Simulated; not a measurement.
# HgSnCu2S4, r2SCAN: a self-consistent calculation at fixed positions

Program: an electronic-structure code (development build), plane waves with its own PAW datasets. The cell is strained, with displaced atoms. It was generated, and needn't be a real material.

## Input

Lengths are in Å, energies in eV and positions fractional. Keys for the starting density, mixing and convergence are left out.

```yaml
crystal:
  lattice:
    - [0.00234, 5.75266, 0.015537]
    - [5.721265, 0.00234, 0.003639]
    - [2.858262, 2.862381, -5.578405]
  atoms:
    - { symbol: Hg, position: [0.012211, 0.028356, 0.983474] }
    - { symbol: Sn, position: [0.553031, 0.505238, 0.978985] }
    - { symbol: Cu, position: [0.256619, 0.751261, 0.497931] }
    - { symbol: Cu, position: [0.746017, 0.234174, 0.50656] }
    - { symbol: S, position: [0.569326, 0.59411, 0.298307] }
    - { symbol: S, position: [0.399988, 0.862157, 0.766661] }
    - { symbol: S, position: [0.11608, 0.14463, 0.242133] }
    - { symbol: S, position: [0.865772, 0.426287, 0.741869] }
kpoints:
  mp_grid: { grid: [4, 4, 3], shift: [0.5, 0.0, 0.0] }
magnetization:
  spin_polarized: false
scf:
  occupations: { method: fermi_dirac }
  lower_state_search: "off"
hamiltonian:
  pseudopotentials: { kind: paw }
  xc: r2scan
basis:
  ecutwfc: 500
```

## Result

- Free energy: -36753.2552 eV per cell, -4594.1569 eV per atom (its zero depends on the PAW datasets)
- Energy extrapolated to zero smearing: -36753.2509 eV per cell
- Valence electrons: 96
- k-points at the start of the run: 24
- Spin: not polarised

Electrons near each atom are the smooth valence density's integral over a sphere (radii in Å: Hg 1.40, Sn 1.40, Cu 1.40, S 1.32). The spheres may overlap, only waves up to 11 Å⁻¹ are summed, and the values aren't ionic charges.

| Atom | Electrons |
|---|---|
| Hg 1 | 18.57 |
| Sn 2 | 12.56 |
| Cu 3 | 18.43 |
| Cu 4 | 18.36 |
| S 5 | 5.35 |
| S 6 | 5.40 |
| S 7 | 5.34 |
| S 8 | 5.66 |

Long-wave Fourier components of the smooth valence density, as its integral over the cell times exp(-iG·r), in electrons:

| h k l | d, Å | Re | Im |
|---|---|---|---|
| 0 0 1 | 5.588 | -7.29 | 3.87 |
| 1 0 0 | 5.126 | 3.59 | 1.94 |
| 1 0 1 | 5.104 | 4.95 | 1.33 |
| 0 1 0 | 5.095 | 5.06 | -2.09 |
| 0 1 1 | 5.090 | 3.89 | -3.12 |
| 1 1 1 | 4.058 | -7.87 | -7.72 |
| 1 -1 0 | 4.055 | -7.65 | 1.14 |
| 1 1 0 | 3.291 | 51.6 | -16.9 |
| 1 -1 -1 | 3.286 | 49.2 | 6.75 |
| 1 -1 1 | 3.277 | 52.2 | -12.3 |
| 1 1 2 | 3.276 | 53.6 | 10.7 |
| 1 0 -1 | 3.135 | 8.88 | 0.79 |
| 0 1 -1 | 3.124 | 4.39 | -2.44 |
| 0 1 2 | 3.120 | 4.15 | -2.38 |

This state isn't known to be the ground state.
